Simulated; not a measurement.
# B, a composed functional: a self-consistent calculation at fixed positions

Program: an electronic-structure code (development build), plane waves with its own PAW datasets. The system is an isolated atom, molecule or cluster in a periodic box.

## Input

Lengths are in Å, energies in eV and positions fractional. Keys for the starting density, mixing and convergence are left out.

```yaml
crystal:
  lattice:
    - [9.197693, 0.0, 0.0]
    - [0.0, 9.327384, 0.0]
    - [0.0, 0.0, 9.677789]
  atoms:
    - { symbol: B, position: [0.800152, 0.442729, 0.160849] }
kpoints:
  mp_grid: { grid: [1, 1, 1], shift: [0.0, 0.0, 0.0] }
magnetization:
  spin_polarized: false
scf:
  occupations: { method: gaussian, width: 0.019 }
  lower_state_search: "off"
hamiltonian:
  pseudopotentials: { kind: paw }
  xc: { exchange: slater, correlation: lyp }
basis:
  ecutwfc: 420
```

## Result

- Free energy: -137.9350 eV per cell, -137.9350 eV per atom (its zero depends on the PAW datasets)
- Energy extrapolated to zero smearing: -137.9249 eV per cell
- Valence electrons: 3
- k-points at the start of the run: 1
- Spin: not polarised

Electrons near each atom are the smooth valence density's integral over a sphere (radii in Å: B 1.15). The spheres may overlap, only waves up to 11 Å⁻¹ are summed, and the values aren't ionic charges.

| Atom | Electrons |
|---|---|
| B 1 | 1.85 |

Long-wave Fourier components of the smooth valence density, as its integral over the cell times exp(-iG·r), in electrons:

| h k l | d, Å | Re | Im |
|---|---|---|---|
| 0 0 1 | 9.678 | 1.43 | -2.29 |
| 0 1 0 | 9.327 | -2.51 | -0.94 |
| 1 0 0 | 9.198 | 0.83 | 2.54 |
| 0 1 1 | 6.716 | -1.92 | 1.46 |
| 0 1 -1 | 6.716 | -0.48 | -2.37 |
| 1 0 1 | 6.667 | 2.34 | 0.58 |
| 1 0 -1 | 6.667 | -1.54 | 1.85 |
| 1 1 0 | 6.549 | 0.11 | -2.39 |
| 1 -1 0 | 6.549 | -1.49 | -1.87 |
| 1 1 1 | 5.424 | -1.78 | -1.23 |
| 1 1 -1 | 5.424 | 1.89 | -1.07 |
| 1 -1 1 | 5.424 | -2.15 | 0.25 |
| 1 -1 -1 | 5.424 | 0.71 | -2.05 |
| 0 0 2 | 4.839 | -0.87 | -1.80 |

This state isn't known to be the ground state.
